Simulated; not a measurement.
# FeBr2, a composed functional: a self-consistent calculation at fixed positions

Program: an electronic-structure code (development build), plane waves with its own PAW datasets. The cell matches entry 9009102 of the Crystallography Open Database, at 1.046 times its volume per atom.

## Input

Lengths are in Å, energies in eV and positions fractional. Keys for the starting density, mixing and convergence are left out.

```yaml
crystal:
  lattice:
    - [3.797068, 0.0, 0.0]
    - [-1.898534, 3.288363, 0.0]
    - [0.0, 0.0, 6.264147]
  atoms:
    - { symbol: Fe, position: [0.0, 0.0, 0.0] }
    - { symbol: Br, position: [0.33333, 0.66667, 0.25] }
    - { symbol: Br, position: [0.66667, 0.33333, 0.75] }
kpoints:
  mp_grid: { grid: [6, 6, 3], shift: [0.0, 0.0, 0.5] }
magnetization:
  spin_polarized: false
scf:
  occupations: { method: fermi_dirac, width: 0.0137 }
  lower_state_search: "off"
hamiltonian:
  pseudopotentials: { kind: paw }
  xc: { exchange: { pbe: 0.85, slater: 0.15 }, correlation: lda }
basis:
  ecutwfc: 420
```

## Result

- Free energy: -10102.2408 eV per cell, -3367.4136 eV per atom (its zero depends on the PAW datasets)
- Energy extrapolated to zero smearing: -10102.2408 eV per cell
- Valence electrons: 30
- k-points at the start of the run: 17
- Spin: not polarised

Electrons near each atom are the smooth valence density's integral over a sphere (radii in Å: Fe 1.40, Br 1.40). The spheres may overlap, only waves up to 11 Å⁻¹ are summed, and the values aren't ionic charges.

| Atom | Electrons |
|---|---|
| Fe 1 | 15.11 |
| Br 2 | 6.02 |
| Br 3 | 6.02 |

Long-wave Fourier components of the smooth valence density, as its integral over the cell times exp(-iG·r), in electrons:

| h k l | d, Å | Re | Im |
|---|---|---|---|
| 0 0 1 | 6.264 | 14.6 | 0.00 |
| 1 0 0 | 3.288 | 8.65 | 0.00 |
| 1 -1 0 | 3.288 | 8.65 | 0.00 |
| 0 1 0 | 3.288 | 8.65 | 0.00 |
| 0 0 2 | 3.132 | 5.55 | 0.00 |
| 0 1 1 | 2.912 | 15.8 | 0.00 |
| 0 1 -1 | 2.912 | 6.54 | 0.00 |
| 1 0 1 | 2.912 | 6.54 | 0.00 |
| 1 0 -1 | 2.912 | 15.8 | 0.00 |
| 1 -1 1 | 2.912 | 15.8 | 0.00 |
| 1 -1 -1 | 2.912 | 6.54 | 0.00 |
| 0 1 2 | 2.268 | 10.8 | 0.00 |
| 0 1 -2 | 2.268 | 10.8 | 0.00 |
| 1 0 2 | 2.268 | 10.8 | 0.00 |

This state isn't known to be the ground state.
